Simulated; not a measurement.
# S4Cl4Nb2, a composed functional: a self-consistent calculation at fixed positions

Program: an electronic-structure code (development build), plane waves with its own PAW datasets. The cell is strained, with displaced atoms. It was generated, and needn't be a real material.

## Input

Lengths are in Å, energies in eV and positions fractional. Keys for the starting density, mixing and convergence are left out.

```yaml
crystal:
  lattice:
    - [-0.680956, -0.009657, 6.190278]
    - [-0.416005, -5.561784, 3.094577]
    - [5.910531, 0.080826, 3.165614]
  atoms:
    - { symbol: S, position: [0.846317, 0.01521, 0.358967] }
    - { symbol: S, position: [0.125952, 0.989411, 0.691787] }
    - { symbol: Cl, position: [0.467681, 0.55382, 0.205349] }
    - { symbol: Cl, position: [0.999513, 0.560654, 0.77627] }
    - { symbol: Cl, position: [0.584984, 0.38993, 0.786024] }
    - { symbol: Cl, position: [0.99904, 0.425003, 0.266505] }
    - { symbol: Nb, position: [0.073733, 0.760138, 0.035649] }
    - { symbol: Nb, position: [0.852381, 0.263156, 0.999581] }
    - { symbol: S, position: [0.649645, 0.010212, 0.139532] }
    - { symbol: S, position: [0.355278, 0.982326, 0.865049] }
kpoints:
  mp_grid: { grid: [4, 3, 3], shift: [0.0, 0.0, 0.0] }
magnetization:
  spin_polarized: false
scf:
  occupations: { method: fermi_dirac, width: 0.039 }
  lower_state_search: "off"
hamiltonian:
  pseudopotentials: { kind: paw }
  xc: { exchange: { slater: 0.37, b88: 0.63 }, correlation: lyp }
basis:
  ecutwfc: 420
```

## Result

- Free energy: -16814.3266 eV per cell, -1681.4327 eV per atom (its zero depends on the PAW datasets)
- Energy extrapolated to zero smearing: -16814.3255 eV per cell
- Valence electrons: 78
- k-points at the start of the run: 19
- Spin: not polarised

Electrons near each atom are the smooth valence density's integral over a sphere (radii in Å: S 1.32, Cl 1.28, Nb 1.40). The spheres may overlap, only waves up to 11 Å⁻¹ are summed, and the values aren't ionic charges.

| Atom | Electrons |
|---|---|
| S 1 | 5.26 |
| S 2 | 5.43 |
| Cl 3 | 6.36 |
| Cl 4 | 6.23 |
| Cl 5 | 6.27 |
| Cl 6 | 6.20 |
| Nb 7 | 11.55 |
| Nb 8 | 11.69 |
| S 9 | 5.57 |
| S 10 | 5.32 |

Long-wave Fourier components of the smooth valence density, as the integral over the cell of the density times exp(-iG·r), in electrons:

| h k l | d, Å | Re | Im |
|---|---|---|---|
| 0 0 1 | 6.220 | 26.2 | -1.67 |
| 0 1 0 | 5.555 | -1.90 | -2.16 |
| 1 1 0 | 5.154 | 14.9 | 2.01 |
| 1 0 0 | 5.100 | 16.1 | 5.87 |
| 1 0 1 | 4.836 | 12.4 | 2.15 |
| 1 1 1 | 4.793 | 15.3 | 0.89 |
| 0 1 -1 | 4.200 | -2.75 | -0.73 |
| 0 1 1 | 4.088 | 0.40 | 1.27 |
| 1 1 -1 | 3.461 | 2.49 | 1.21 |
| 1 0 -1 | 3.413 | 1.25 | 2.68 |
| 1 0 2 | 3.182 | 5.92 | 2.61 |
| 1 1 2 | 3.145 | 10.8 | -1.37 |
| 1 2 0 | 3.136 | -9.88 | -1.43 |
| 0 0 2 | 3.110 | -3.54 | -0.53 |

This state isn't known to be the ground state.
